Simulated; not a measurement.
# Rh8C3B8In4, r2SCAN: a self-consistent calculation at fixed positions

Program: an electronic-structure code (development build), plane waves with its own PAW datasets. The cell is a crystal's, with a point defect. It was generated, and needn't be a real material.

## Input

Lengths are in Å, energies in eV and positions fractional. Keys for the starting density, mixing and convergence are left out.

```yaml
crystal:
  lattice:
    - [1.884721, 1.818911, 5.087955]
    - [7.620564, -0.103314, 0.008041]
    - [1.822246, 5.626277, -5.127745]
  atoms:
    - { symbol: Rh, position: [0.118942, 0.047172, 0.651757] }
    - { symbol: Rh, position: [0.168838, 0.540836, 0.645248] }
    - { symbol: Rh, position: [0.67204, 0.316662, 0.131157] }
    - { symbol: Rh, position: [0.619784, 0.821913, 0.123445] }
    - { symbol: Rh, position: [0.354301, 0.193684, 0.883961] }
    - { symbol: Rh, position: [0.371094, 0.696141, 0.87427] }
    - { symbol: Rh, position: [0.878851, 0.428627, 0.373212] }
    - { symbol: Rh, position: [0.866693, 0.940233, 0.361651] }
    - { symbol: C, position: [0.979627, 0.00366, 0.990429] }
    - { symbol: C, position: [0.015641, 0.485611, 0.011517] }
    - { symbol: C, position: [0.510894, 0.223132, 0.499152] }
    - { symbol: B, position: [0.239397, 0.462363, 0.916204] }
    - { symbol: B, position: [0.212511, 0.960051, 0.930248] }
    - { symbol: B, position: [0.752605, 0.205884, 0.422949] }
    - { symbol: B, position: [0.738947, 0.694334, 0.432869] }
    - { symbol: B, position: [0.276421, 0.300071, 0.565665] }
    - { symbol: B, position: [0.309486, 0.780306, 0.575494] }
    - { symbol: B, position: [0.802387, 0.031014, 0.067675] }
    - { symbol: B, position: [0.791563, 0.550796, 0.065836] }
    - { symbol: In, position: [0.240419, 0.139928, 0.232377] }
    - { symbol: In, position: [0.257204, 0.613992, 0.273561] }
    - { symbol: In, position: [0.728952, 0.388026, 0.744263] }
    - { symbol: In, position: [0.732499, 0.895435, 0.754151] }
kpoints:
  mp_grid: { grid: [4, 3, 3], shift: [0.5, 0.5, 0.0] }
magnetization:
  spin_polarized: false
scf:
  occupations: { method: cold, width: 0.0662 }
  lower_state_search: "off"
hamiltonian:
  pseudopotentials: { kind: paw }
  xc: r2scan
basis:
  ecutwfc: 500
```

## Result

- Free energy: -75771.6234 eV per cell, -3294.4184 eV per atom (its zero depends on the PAW datasets)
- Energy extrapolated to zero smearing: -75771.6239 eV per cell
- Valence electrons: 224
- k-points at the start of the run: 18
- Spin: not polarised

Electrons near each atom are the smooth valence density's integral over a sphere (radii in Å: Rh 1.40, C 1.06, B 1.15, In 1.40). The spheres may overlap, only waves up to 11 Å⁻¹ are summed, and the values aren't ionic charges.

| Atom | Electrons |
|---|---|
| Rh 1 | 16.75 |
| Rh 2 | 16.87 |
| Rh 3 | 16.75 |
| Rh 4 | 16.71 |
| Rh 5 | 16.73 |
| Rh 6 | 16.80 |
| Rh 7 | 16.83 |
| Rh 8 | 16.60 |
| C 9 | 4.37 |
| C 10 | 4.04 |
| C 11 | 3.93 |
| B 12 | 3.47 |
| B 13 | 3.67 |
| B 14 | 3.42 |
| B 15 | 2.66 |
| B 16 | 3.33 |
| B 17 | 2.60 |
| B 18 | 3.81 |
| B 19 | 3.57 |
| In 20 | 11.29 |
| In 21 | 11.23 |
| In 22 | 11.25 |
| In 23 | 11.26 |

Long-wave Fourier components of the smooth valence density, as its integral over the cell times exp(-iG·r), in electrons:

| h k l | d, Å | Re | Im |
|---|---|---|---|
| 0 0 1 | 7.061 | 7.92 | 1.44 |
| 0 1 0 | 6.764 | 0.24 | -7.11 |
| 0 1 1 | 6.031 | 2.21 | 3.59 |
| 1 1 0 | 5.176 | 3.95 | 0.14 |
| 1 0 -1 | 5.097 | -66.8 | 3.93 |
| 1 0 0 | 5.005 | 3.26 | -0.76 |
| 1 1 -1 | 4.458 | -2.09 | -11.1 |
| 0 1 -1 | 4.213 | 5.88 | 1.86 |
| 1 1 1 | 3.939 | -5.53 | -4.63 |
| 1 -1 -1 | 3.769 | 1.06 | -3.87 |
| 0 1 2 | 3.695 | -3.57 | -3.45 |
| 1 0 -2 | 3.599 | -4.27 | 0.72 |
| 1 2 0 | 3.570 | -20.2 | 3.43 |
| 0 2 1 | 3.566 | -18.6 | 5.88 |

This state isn't known to be the ground state.
